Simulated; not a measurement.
# AuCoO2, PBE0: a self-consistent calculation at fixed positions

Program: an electronic-structure code (development build), plane waves with its own PAW datasets. The cell is a known structure type with other elements put in, at an estimated volume. It was generated, and needn't be a real material.

## Input

Lengths are in Å, energies in eV and positions fractional. Keys for the starting density, mixing and convergence are left out.

```yaml
crystal:
  lattice:
    - [1.464516, 2.536614, 0.0]
    - [-1.464516, 2.536614, 0.0]
    - [0.0, -1.691076, 6.136039]
  atoms:
    - { symbol: Au, position: [0.0, 0.0, 0.0] }
    - { symbol: Co, position: [0.5, 0.5, 0.5] }
    - { symbol: O, position: [0.11215, 0.11215, 0.33645] }
    - { symbol: O, position: [0.88785, 0.88785, 0.66355] }
kpoints:
  mp_grid: { grid: [5, 5, 2], shift: [0, 0, 0] }
magnetization:
  spin_polarized: false
scf:
  occupations: { method: gaussian, width: 0.0985 }
hamiltonian:
  pseudopotentials: { kind: paw }
  xc: pbe0
basis:
  ecutwfc: 420
```

## Result

The hybrid ran on the mesh above. Its free energy and density were then corrected to a 7×7×3 mesh, by adding the change that a PBE run showed between the two meshes.

- Free energy: -19406.5530 eV per cell, -4851.6383 eV per atom (its zero depends on the PAW datasets)
- Valence electrons: 48
- k-points at the start of the run: 18
- Spin: not polarised

Electrons near each atom are the smooth valence density's integral over a sphere (radii in Å: Au 1.40, Co 1.39, O 0.95). The spheres may overlap, only waves up to 11 Å⁻¹ are summed, and the values aren't ionic charges.

| Atom | Electrons |
|---|---|
| Au 1 | 17.92 |
| Co 2 | 17.31 |
| O 3 | 5.72 |
| O 4 | 5.72 |

Long-wave Fourier components of the smooth valence density, as its integral over the cell times exp(-iG·r), in electrons:

| h k l | d, Å | Re | Im |
|---|---|---|---|
| 0 0 1 | 6.136 | -4.57 | 0.00 |
| 0 0 2 | 3.068 | 20.4 | 0.00 |
| 0 1 0 | 2.513 | 4.33 | 0.00 |
| 1 0 0 | 2.513 | 4.33 | 0.00 |
| 1 1 -1 | 2.513 | 4.33 | 0.00 |
| 0 1 -1 | 2.445 | 21.7 | 0.00 |
| 1 0 -1 | 2.445 | 21.7 | 0.00 |
| 1 1 0 | 2.445 | 21.7 | 0.00 |
| 0 1 1 | 2.221 | 12.2 | 0.00 |
| 1 0 1 | 2.221 | 12.2 | 0.00 |
| 1 1 -2 | 2.221 | 12.2 | 0.00 |
| 0 1 -2 | 2.089 | -8.13 | 0.00 |
| 1 0 -2 | 2.089 | -8.13 | 0.00 |
| 1 1 1 | 2.089 | -8.13 | 0.00 |

This state isn't known to be the ground state.
